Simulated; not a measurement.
# GeCoSe4Cu2, PBE: a self-consistent calculation at fixed positions

Program: an electronic-structure code (development build), plane waves with its own PAW datasets. The cell is a known structure type with other elements put in, at an estimated volume. It was generated, and needn't be a real material.

## Input

Lengths are in Å, energies in eV and positions fractional. Keys for the starting density, mixing and convergence are left out.

```yaml
crystal:
  lattice:
    - [0.0, 5.554763, 0.0]
    - [5.554763, 0.0, 0.0]
    - [2.777381, 2.777381, -5.553631]
  atoms:
    - { symbol: Ge, position: [0.5, 0.5, 0.0] }
    - { symbol: Co, position: [0.0, 0.0, 0.0] }
    - { symbol: Se, position: [0.3753, 0.3753, 0.7336] }
    - { symbol: Se, position: [0.6247, 0.1089, 0.2664] }
    - { symbol: Se, position: [0.8911, 0.8911, 0.7336] }
    - { symbol: Se, position: [0.1089, 0.6247, 0.2664] }
    - { symbol: Cu, position: [0.75, 0.25, 0.5] }
    - { symbol: Cu, position: [0.25, 0.75, 0.5] }
kpoints:
  mp_grid: { grid: [4, 4, 3], shift: [0.5, 0.5, 0.0] }
magnetization:
  spin_polarized: false
scf:
  occupations: { method: fermi_dirac }
  lower_state_search: "off"
hamiltonian:
  pseudopotentials: { kind: paw }
  xc: pbe
basis:
  ecutwfc: 420
```

## Result

- Free energy: -44548.9302 eV per cell, -5568.6163 eV per atom (its zero depends on the PAW datasets)
- Energy extrapolated to zero smearing: -44548.8043 eV per cell
- Valence electrons: 133
- k-points at the start of the run: 16
- Spin: not polarised

Electrons near each atom are the smooth valence density's integral over a sphere (radii in Å: Ge 1.40, Co 1.39, Se 1.40, Cu 1.40). The spheres may overlap, only waves up to 11 Å⁻¹ are summed, and the values aren't ionic charges.

| Atom | Electrons |
|---|---|
| Ge 1 | 12.81 |
| Co 2 | 16.49 |
| Se 3 | 15.11 |
| Se 4 | 15.11 |
| Se 5 | 15.11 |
| Se 6 | 15.11 |
| Cu 7 | 18.72 |
| Cu 8 | 18.72 |

Long-wave Fourier components of the smooth valence density, as its integral over the cell times exp(-iG·r), in electrons:

| h k l | d, Å | Re | Im |
|---|---|---|---|
| 0 0 1 | 5.554 | -13.0 | 0.00 |
| 0 1 0 | 4.968 | 5.04 | 0.00 |
| 0 1 1 | 4.968 | 5.04 | 0.00 |
| 1 0 0 | 4.968 | 5.04 | 0.00 |
| 1 0 1 | 4.968 | 5.04 | 0.00 |
| 1 1 1 | 3.928 | -7.12 | 0.00 |
| 1 -1 0 | 3.928 | -7.13 | 0.00 |
| 1 1 2 | 3.207 | 52.9 | -44.9 |
| 1 -1 1 | 3.207 | 52.9 | 44.9 |
| 1 -1 -1 | 3.207 | 52.9 | -44.9 |
| 1 1 0 | 3.207 | 52.9 | 44.9 |
| 0 1 2 | 3.081 | 1.29 | 0.00 |
| 0 1 -1 | 3.081 | 1.29 | 0.00 |
| 1 0 2 | 3.081 | 1.29 | 0.00 |

This state isn't known to be the ground state.
